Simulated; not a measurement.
# Ag2F8Au2, a composed functional: a self-consistent calculation at fixed positions

Program: an electronic-structure code (development build), plane waves with its own PAW datasets. The cell is a known structure type with other elements put in, at an estimated volume, with no exact symmetry. It was generated, and needn't be a real material.

## Input

Lengths are in Å, energies in eV and positions fractional. Keys for the starting density, mixing and convergence are left out.

```yaml
crystal:
  lattice:
    - [-0.02336682, 5.4992669, -0.0120431]
    - [5.66963384, -0.02336682, -0.16329472]
    - [2.97563757, 2.74919704, -5.38365834]
  atoms:
    - { symbol: Ag, position: [0.251078, 0.23195, 0.527806] }
    - { symbol: Ag, position: [0.760482, 0.735853, 0.504065] }
    - { symbol: F, position: [0.524571, 0.010672, 0.278446] }
    - { symbol: F, position: [0.030983, 0.215478, 0.23839] }
    - { symbol: F, position: [0.220157, 0.712537, 0.2228] }
    - { symbol: F, position: [0.679649, 0.537325, 0.248361] }
    - { symbol: F, position: [0.929029, 0.801094, 0.759932] }
    - { symbol: F, position: [0.428609, 0.950576, 0.76908] }
    - { symbol: F, position: [0.286816, 0.442602, 0.738403] }
    - { symbol: F, position: [0.784594, 0.310606, 0.759201] }
    - { symbol: Au, position: [0.491574, 0.008582, 0.989335] }
    - { symbol: Au, position: [0.020889, 0.503224, 0.968048] }
kpoints:
  mp_grid: { grid: [4, 4, 4], shift: [0.0, 0.0, 0.5] }
magnetization:
  spin_polarized: false
scf:
  occupations: { method: gaussian, width: 0.2806 }
  lower_state_search: "off"
hamiltonian:
  pseudopotentials: { kind: paw }
  xc:
    exchange: { pbe: { weight: 1.0, kappa: 1.251, mu: 0.1384 } }
    correlation: { pbe: { weight: 1.0, beta: 0.0303 } }
basis:
  ecutwfc: 420
```

## Result

- Free energy: -47619.5696 eV per cell, -3968.2975 eV per atom (its zero depends on the PAW datasets)
- Energy extrapolated to zero smearing: -47619.5695 eV per cell
- Valence electrons: 132
- k-points at the start of the run: 32
- Spin: not polarised

Electrons near each atom are the smooth valence density's integral over a sphere (radii in Å: Ag 1.40, F 0.96, Au 1.40). The spheres may overlap, only waves up to 11 Å⁻¹ are summed, and the values aren't ionic charges.

| Atom | Electrons |
|---|---|
| Ag 1 | 17.86 |
| Ag 2 | 17.82 |
| F 3 | 6.65 |
| F 4 | 6.77 |
| F 5 | 6.82 |
| F 6 | 6.63 |
| F 7 | 6.75 |
| F 8 | 6.79 |
| F 9 | 6.78 |
| F 10 | 6.78 |
| Au 11 | 18.91 |
| Au 12 | 18.64 |

Long-wave Fourier components of the smooth valence density, as the integral over the cell of the density times exp(-iG·r), in electrons:

| h k l | d, Å | Re | Im |
|---|---|---|---|
| 0 0 1 | 5.289 | 0.29 | 7.46 |
| 0 1 1 | 5.116 | 3.20 | -1.69 |
| 1 0 1 | 4.889 | 2.43 | -0.06 |
| 0 1 0 | 4.877 | 0.15 | 0.39 |
| 1 0 0 | 4.870 | -0.86 | -3.53 |
| 1 -1 0 | 3.962 | -8.64 | -3.53 |
| 1 1 1 | 3.928 | -9.09 | -5.58 |
| 1 -1 -1 | 3.229 | -53.6 | 2.57 |
| 1 1 2 | 3.221 | -49.5 | -1.55 |
| 1 -1 1 | 3.116 | -47.0 | 3.79 |
| 1 1 0 | 3.090 | -49.2 | -3.33 |
| 0 1 2 | 3.074 | -1.72 | 0.70 |
| 1 0 2 | 2.975 | -5.27 | -1.25 |
| 1 0 -1 | 2.962 | -1.29 | -5.54 |

This state isn't known to be the ground state.
